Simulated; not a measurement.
# MnCl, LDA: a self-consistent calculation at fixed positions

Program: an electronic-structure code (development build), plane waves with its own PAW datasets. The cell is a known structure type with other elements put in, then strained and with its atoms displaced. It was generated, and needn't be a real material.

## Input

Lengths are in Å, energies in eV and positions fractional. Keys for the starting density, mixing and convergence are left out.

```yaml
crystal:
  lattice:
    - [-0.004343, 2.647376, 2.641239]
    - [2.651382, -0.002557, 2.639453]
    - [2.652937, 2.647146, -0.004113]
  atoms:
    - { symbol: Mn, position: [0.498579, 0.506459, 0.49445] }
    - { symbol: Cl, position: [0.014795, 0.987661, 0.002269] }
kpoints:
  mp_grid: { grid: [6, 6, 6], shift: [0.0, 0.5, 0.0] }
magnetization:
  spin_polarized: false
scf:
  occupations: { method: fermi_dirac, width: 0.0289 }
  lower_state_search: "off"
hamiltonian:
  pseudopotentials: { kind: paw }
  xc: lda
basis:
  ecutwfc: 420
```

## Result

- Free energy: -4882.6208 eV per cell, -2441.3104 eV per atom (its zero depends on the PAW datasets)
- Energy extrapolated to zero smearing: -4882.6024 eV per cell
- Valence electrons: 22
- k-points at the start of the run: 108
- Spin: not polarised

Electrons near each atom are the smooth valence density's integral over a sphere (radii in Å: Mn 1.40, Cl 1.28). The spheres may overlap, only waves up to 11 Å⁻¹ are summed, and the values aren't ionic charges.

| Atom | Electrons |
|---|---|
| Mn 1 | 14.04 |
| Cl 2 | 6.19 |

Long-wave Fourier components of the smooth valence density, as its integral over the cell times exp(-iG·r), in electrons:

| h k l | d, Å | Re | Im |
|---|---|---|---|
| 1 0 0 | 3.061 | -7.03 | -0.43 |
| 0 0 1 | 3.060 | -7.01 | -0.42 |
| 0 1 0 | 3.058 | -7.02 | 0.72 |
| 1 1 1 | 3.054 | -7.02 | -0.14 |
| 0 1 1 | 2.654 | 12.4 | 0.12 |
| 1 0 1 | 2.648 | 12.4 | 0.13 |
| 1 1 0 | 2.642 | 12.4 | -0.35 |
| 1 -1 0 | 1.876 | 8.17 | 0.17 |
| 1 0 -1 | 1.875 | 8.19 | -0.27 |
| 1 1 2 | 1.874 | 8.18 | 0.23 |
| 0 1 -1 | 1.871 | 8.14 | -0.44 |
| 1 2 1 | 1.871 | 8.16 | -0.22 |
| 2 1 1 | 1.870 | 8.15 | -0.04 |
| 1 -1 -1 | 1.601 | -5.40 | -0.15 |

This state isn't known to be the ground state.
